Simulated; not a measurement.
# Br4Zn7N4, PBE: a self-consistent calculation at fixed positions

Program: an electronic-structure code (development build), plane waves with its own PAW datasets. The cell is a crystal's, with a point defect. It was generated, and needn't be a real material.

## Input

Lengths are in Å, energies in eV and positions fractional. Keys for the starting density, mixing and convergence are left out.

```yaml
crystal:
  lattice:
    - [6.204474, -0.002201, 0.048285]
    - [-0.002706, 7.645589, -0.050631]
    - [0.047292, -0.040333, 6.101487]
  atoms:
    - { symbol: Br, position: [0.417581, 0.38909, 0.389311] }
    - { symbol: Br, position: [0.570351, 0.622084, 0.880898] }
    - { symbol: Br, position: [0.081581, 0.875409, 0.866481] }
    - { symbol: Br, position: [0.924771, 0.100812, 0.356065] }
    - { symbol: Zn, position: [0.641078, 0.683643, 0.344652] }
    - { symbol: Zn, position: [0.366122, 0.333332, 0.859439] }
    - { symbol: Zn, position: [0.886766, 0.182404, 0.828694] }
    - { symbol: Zn, position: [0.133494, 0.81305, 0.344395] }
    - { symbol: Zn, position: [0.484263, 0.96961, 0.642219] }
    - { symbol: Zn, position: [0.494417, 0.025777, 0.142917] }
    - { symbol: Zn, position: [0.021797, 0.466133, 0.154164] }
    - { symbol: "N", position: [0.439713, 0.865395, 0.379777] }
    - { symbol: "N", position: [0.56143, 0.100226, 0.879741] }
    - { symbol: "N", position: [0.083224, 0.369363, 0.878803] }
    - { symbol: "N", position: [0.948877, 0.633131, 0.364996] }
kpoints:
  mp_grid: { grid: [3, 3, 3], shift: [0.0, 0.0, 0.5] }
magnetization:
  spin_polarized: false
scf:
  occupations: { method: gaussian, width: 0.0444 }
  lower_state_search: "off"
hamiltonian:
  pseudopotentials: { kind: paw }
  xc: pbe
total_charge: -1
basis:
  ecutwfc: 420
```

## Result

- Free energy: -35897.7253 eV per cell, -2393.1817 eV per atom (its zero depends on the PAW datasets)
- Energy extrapolated to zero smearing: -35897.7151 eV per cell
- Valence electrons: 133
- k-points at the start of the run: 14
- Spin: not polarised

Electrons near each atom are the smooth valence density's integral over a sphere (radii in Å: Br 1.40, Zn 1.40, N 1.02). The spheres may overlap, only waves up to 11 Å⁻¹ are summed, and the values aren't ionic charges.

| Atom | Electrons |
|---|---|
| Br 1 | 6.11 |
| Br 2 | 6.12 |
| Br 3 | 6.10 |
| Br 4 | 6.14 |
| Zn 5 | 11.63 |
| Zn 6 | 11.67 |
| Zn 7 | 11.37 |
| Zn 8 | 11.84 |
| Zn 9 | 12.00 |
| Zn 10 | 11.88 |
| Zn 11 | 11.79 |
| N 12 | 5.04 |
| N 13 | 4.99 |
| N 14 | 4.91 |
| N 15 | 4.88 |

Long-wave Fourier components of the smooth valence density, as its integral over the cell times exp(-iG·r), in electrons:

| h k l | d, Å | Re | Im |
|---|---|---|---|
| 0 1 0 | 7.645 | 10.5 | 0.51 |
| 1 0 0 | 6.204 | -9.58 | -4.99 |
| 0 0 1 | 6.101 | 6.30 | -9.12 |
| 1 -1 0 | 4.819 | -14.8 | 5.12 |
| 1 1 0 | 4.816 | -17.6 | -1.67 |
| 0 1 -1 | 4.800 | -31.4 | -31.4 |
| 0 1 1 | 4.738 | 18.9 | -15.4 |
| 1 0 1 | 4.384 | 5.35 | -9.59 |
| 1 0 -1 | 4.316 | 4.35 | 5.80 |
| 0 2 0 | 3.822 | 4.59 | 5.47 |
| 1 -1 1 | 3.819 | -13.5 | 14.0 |
| 1 1 1 | 3.787 | -11.0 | 15.8 |
| 1 1 -1 | 3.773 | -2.42 | -1.33 |
| 1 -1 -1 | 3.744 | 6.49 | -1.05 |

This state isn't known to be the ground state.
